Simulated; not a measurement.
# Pr2Fe2O2As2, a composed functional: a self-consistent calculation at fixed positions

Program: an electronic-structure code (development build), plane waves with its own PAW datasets. The cell matches entry 1521789 of the Crystallography Open Database, at 0.972 times its volume per atom.

## Input

Lengths are in Å, energies in eV and positions fractional. Keys for the starting density, mixing and convergence are left out.

```yaml
crystal:
  lattice:
    - [3.947076, 0.0, 0.0]
    - [0.0, 3.947076, 0.0]
    - [0.0, 0.0, 8.513205]
  atoms:
    - { symbol: Pr, position: [0.25, 0.25, 0.1399] }
    - { symbol: Pr, position: [0.75, 0.75, 0.8601] }
    - { symbol: Fe, position: [0.75, 0.25, 0.5] }
    - { symbol: Fe, position: [0.25, 0.75, 0.5] }
    - { symbol: O, position: [0.75, 0.25, 0.0] }
    - { symbol: O, position: [0.25, 0.75, 0.0] }
    - { symbol: As, position: [0.25, 0.25, 0.6565] }
    - { symbol: As, position: [0.75, 0.75, 0.3435] }
kpoints:
  mp_grid: { grid: [5, 5, 2], shift: [0.0, 0.0, 0.0] }
magnetization:
  spin_polarized: false
scf:
  occupations: { method: fermi_dirac }
  lower_state_search: "off"
hamiltonian:
  pseudopotentials: { kind: paw }
  xc: { exchange: pbe, correlation: lda }
basis:
  ecutwfc: 420
```

## Result

- Free energy: -33965.0025 eV per cell, -4245.6253 eV per atom (its zero depends on the PAW datasets)
- Energy extrapolated to zero smearing: -33964.5440 eV per cell
- Valence electrons: 100
- k-points at the start of the run: 12
- Spin: not polarised

Electrons near each atom are the smooth valence density's integral over a sphere (radii in Å: Pr 1.40, Fe 1.40, O 0.95, As 1.40). The spheres may overlap, only waves up to 11 Å⁻¹ are summed, and the values aren't ionic charges.

| Atom | Electrons |
|---|---|
| Pr 1 | 10.54 |
| Pr 2 | 10.54 |
| Fe 3 | 15.92 |
| Fe 4 | 15.92 |
| O 5 | 5.77 |
| O 6 | 5.77 |
| As 7 | 14.43 |
| As 8 | 14.43 |

Long-wave Fourier components of the smooth valence density, as its integral over the cell times exp(-iG·r), in electrons:

| h k l | d, Å | Re | Im |
|---|---|---|---|
| 0 0 1 | 8.513 | -20.0 | 0.00 |
| 0 0 2 | 4.257 | 25.0 | 0.00 |
| 0 1 1 | 3.581 | 7.88 | 0.00 |
| 0 1 -1 | 3.581 | -7.88 | 0.00 |
| 1 0 1 | 3.581 | 7.88 | 0.00 |
| 1 0 -1 | 3.581 | -7.88 | 0.00 |
| 0 1 2 | 2.894 | -28.7 | 0.00 |
| 0 1 -2 | 2.894 | 28.7 | 0.00 |
| 1 0 2 | 2.894 | -28.7 | 0.00 |
| 1 0 -2 | 2.894 | 28.7 | 0.00 |
| 0 0 3 | 2.838 | -3.42 | 0.00 |
| 1 1 0 | 2.791 | 1.35 | 0.00 |
| 1 -1 0 | 2.791 | -1.35 | 0.00 |
| 1 1 1 | 2.652 | -8.62 | 0.00 |

This state isn't known to be the ground state.
